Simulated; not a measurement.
# NiPSn, PBE with spin-orbit coupling: a self-consistent calculation at fixed positions

Program: an electronic-structure code (development build), plane waves with its own PAW datasets. The cell is a known structure type with other elements put in, then strained and with its atoms displaced. It was generated, and needn't be a real material.

## Input

Lengths are in Å, energies in eV and positions fractional. Keys for the starting density, mixing and convergence are left out.

```yaml
crystal:
  lattice:
    - [-0.017831, 3.115539, 3.182455]
    - [3.109565, 0.072281, 3.092343]
    - [3.12524, 3.041103, 0.056605]
  atoms:
    - { symbol: Ni, position: [0.04607, 0.98292, 0.981223], spin: 2, spin_axis: [0.71663, 0.69733, 0.01298] }
    - { symbol: P, position: [0.331901, 0.315643, 0.156652] }
    - { symbol: Sn, position: [0.530936, 0.480492, 0.557859] }
kpoints:
  mp_grid: { grid: [5, 5, 5], shift: [0.0, 0.0, 0.0] }
magnetization:
  noncollinear: true
  spin_orbit: true
scf:
  occupations: { method: methfessel_paxton, width: 0.2229 }
hamiltonian:
  pseudopotentials: { kind: paw_fr }
  xc: pbe
basis:
  ecutwfc: 420
```

## Result

- Free energy: -12619.8298 eV per cell, -4206.6099 eV per atom (its zero depends on the PAW datasets)
- Energy extrapolated to zero smearing: -12619.8280 eV per cell
- Valence electrons: 37
- k-points at the start of the run: 125
- Spin: spinor wavefunctions, with every site's spin moment under 0.01 μB

Electrons near each atom are the smooth valence density's integral over a sphere (radii in Å: Ni 1.38, P 1.39, Sn 1.40). The spheres may overlap, only waves up to 11 Å⁻¹ are summed, and the values aren't ionic charges.

| Atom | Electrons |
|---|---|
| Ni 1 | 17.39 |
| P 2 | 4.82 |
| Sn 3 | 12.47 |

Long-wave Fourier components of the smooth valence density, as its integral over the cell times exp(-iG·r), in electrons:

| h k l | d, Å | Re | Im |
|---|---|---|---|
| 1 0 0 | 3.640 | 3.68 | -4.56 |
| 1 1 1 | 3.613 | 7.01 | 5.36 |
| 0 0 1 | 3.524 | 7.26 | 3.01 |
| 0 1 0 | 3.501 | 4.43 | -1.67 |
| 0 1 1 | 3.126 | 19.8 | 0.77 |
| 1 1 0 | 3.106 | 20.8 | -1.56 |
| 1 0 1 | 3.040 | 18.6 | -6.84 |
| 2 1 1 | 2.226 | 16.0 | -7.97 |
| 1 0 -1 | 2.215 | 16.5 | -4.08 |
| 1 2 1 | 2.192 | 17.4 | -1.68 |
| 1 -1 0 | 2.180 | 16.5 | -6.27 |
| 1 1 2 | 2.179 | 15.8 | -3.35 |
| 0 1 -1 | 2.123 | 16.2 | 2.12 |
| 2 1 0 | 1.901 | 4.45 | -3.33 |

This state isn't known to be the ground state.
